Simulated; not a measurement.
# Cd4S4Se, PBE: a self-consistent calculation at fixed positions

Program: an electronic-structure code (development build), plane waves with its own PAW datasets. The cell is a crystal's, with a point defect. It was generated, and needn't be a real material.

## Input

Lengths are in Å, energies in eV and positions fractional. Keys for the starting density, mixing and convergence are left out.

```yaml
crystal:
  lattice:
    - [-3.036754, 5.915562, 2.996638]
    - [3.004354, -3.010418, 6.06615]
    - [3.045813, 2.980223, -0.035826]
  atoms:
    - { symbol: Cd, position: [0.028572, 0.012659, 0.98334] }
    - { symbol: Cd, position: [0.002631, 0.497664, 0.495264] }
    - { symbol: Cd, position: [0.471731, 0.747275, 0.775586] }
    - { symbol: Cd, position: [0.503095, 0.254331, 0.22719] }
    - { symbol: S, position: [0.133144, 0.189515, 0.421958] }
    - { symbol: S, position: [0.125567, 0.708671, 0.94113] }
    - { symbol: S, position: [0.614425, 0.956969, 0.212239] }
    - { symbol: S, position: [0.610863, 0.445898, 0.701485] }
    - { symbol: Se, position: [0.765675, 0.142391, 0.656176] }
kpoints:
  mp_grid: { grid: [3, 3, 5], shift: [0.0, 0.0, 0.0] }
magnetization:
  spin_polarized: false
scf:
  occupations: { method: fermi_dirac }
  lower_state_search: "off"
hamiltonian:
  pseudopotentials: { kind: paw }
  xc: pbe
basis:
  ecutwfc: 420
```

## Result

- Free energy: -42095.9649 eV per cell, -4677.3294 eV per atom (its zero depends on the PAW datasets)
- Energy extrapolated to zero smearing: -42095.8860 eV per cell
- Valence electrons: 120
- k-points at the start of the run: 23
- Spin: not polarised

Electrons near each atom are the smooth valence density's integral over a sphere (radii in Å: Cd 1.40, S 1.32, Se 1.40). The spheres may overlap, only waves up to 11 Å⁻¹ are summed, and the values aren't ionic charges.

| Atom | Electrons |
|---|---|
| Cd 1 | 18.74 |
| Cd 2 | 18.61 |
| Cd 3 | 18.76 |
| Cd 4 | 18.80 |
| S 5 | 5.38 |
| S 6 | 5.36 |
| S 7 | 5.29 |
| S 8 | 5.30 |
| Se 9 | 15.00 |

Long-wave Fourier components of the smooth valence density, as its integral over the cell times exp(-iG·r), in electrons:

| h k l | d, Å | Re | Im |
|---|---|---|---|
| 0 1 0 | 7.304 | 9.10 | -13.4 |
| 1 0 0 | 6.931 | 0.62 | 7.44 |
| 1 -1 0 | 5.510 | -12.6 | 7.56 |
| 1 1 0 | 4.653 | 15.1 | 3.58 |
| 0 0 1 | 4.104 | -2.41 | 11.3 |
| 1 0 1 | 4.041 | -12.7 | -7.87 |
| 0 2 0 | 3.652 | -2.75 | -13.6 |
| 0 1 1 | 3.647 | 2.90 | 12.2 |
| 1 -1 1 | 3.620 | -1.94 | -14.2 |
| 0 1 -1 | 3.512 | 46.9 | 9.41 |
| 1 -2 0 | 3.481 | 44.3 | 13.0 |
| 2 0 0 | 3.465 | 45.7 | -11.7 |
| 1 1 1 | 3.457 | 48.7 | 17.6 |
| 2 -1 0 | 3.357 | -4.74 | -10.5 |

This state isn't known to be the ground state.
